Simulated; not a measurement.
# LuB2, r2SCAN: a self-consistent calculation at fixed positions

Program: an electronic-structure code (development build), plane waves with its own PAW datasets. The cell is a known structure type with other elements put in, at an estimated volume. It was generated, and needn't be a real material.

## Input

Lengths are in Å, energies in eV and positions fractional. Keys for the starting density, mixing and convergence are left out.

```yaml
crystal:
  lattice:
    - [1.638159, 2.837374, 0.0]
    - [-1.638159, 2.837374, 0.0]
    - [0.0, 0.0, 3.661155]
  atoms:
    - { symbol: Lu, position: [0.0, 0.0, 0.0] }
    - { symbol: B, position: [0.3333, 0.3334, 0.5] }
    - { symbol: B, position: [0.6666, 0.6667, 0.5] }
kpoints:
  mp_grid: { grid: [6, 6, 5], shift: [0.0, 0.0, 0.0] }
magnetization:
  spin_polarized: false
scf:
  occupations: { method: fermi_dirac }
  lower_state_search: "off"
hamiltonian:
  pseudopotentials: { kind: paw }
  xc: r2scan
basis:
  ecutwfc: 500
```

## Result

- Free energy: -15059.1225 eV per cell, -5019.7075 eV per atom (its zero depends on the PAW datasets)
- Energy extrapolated to zero smearing: -15059.1030 eV per cell
- Valence electrons: 31
- k-points at the start of the run: 39
- Spin: not polarised

Electrons near each atom are the smooth valence density's integral over a sphere (radii in Å: Lu 1.40, B 1.15). The spheres may overlap, only waves up to 11 Å⁻¹ are summed, and the values aren't ionic charges.

| Atom | Electrons |
|---|---|
| Lu 1 | 23.19 |
| B 2 | 3.02 |
| B 3 | 3.02 |

Long-wave Fourier components of the smooth valence density, as its integral over the cell times exp(-iG·r), in electrons:

| h k l | d, Å | Re | Im |
|---|---|---|---|
| 0 0 1 | 3.661 | 15.5 | 0.00 |
| 1 0 0 | 2.837 | 15.3 | 0.00 |
| 0 1 0 | 2.837 | 15.3 | 0.00 |
| 1 1 0 | 2.837 | 15.3 | 0.00 |
| 0 1 1 | 2.243 | 14.7 | 0.00 |
| 0 1 -1 | 2.243 | 14.7 | 0.00 |
| 1 0 1 | 2.243 | 14.7 | 0.00 |
| 1 0 -1 | 2.243 | 14.7 | 0.00 |
| 1 1 1 | 2.243 | 14.7 | 0.00 |
| 1 1 -1 | 2.243 | 14.7 | 0.00 |
| 0 0 2 | 1.831 | 11.9 | 0.00 |
| 1 -1 0 | 1.638 | 10.0 | 0.00 |
| 1 2 0 | 1.638 | 10.0 | 0.00 |
| 2 1 0 | 1.638 | 10.0 | 0.00 |

This state isn't known to be the ground state.
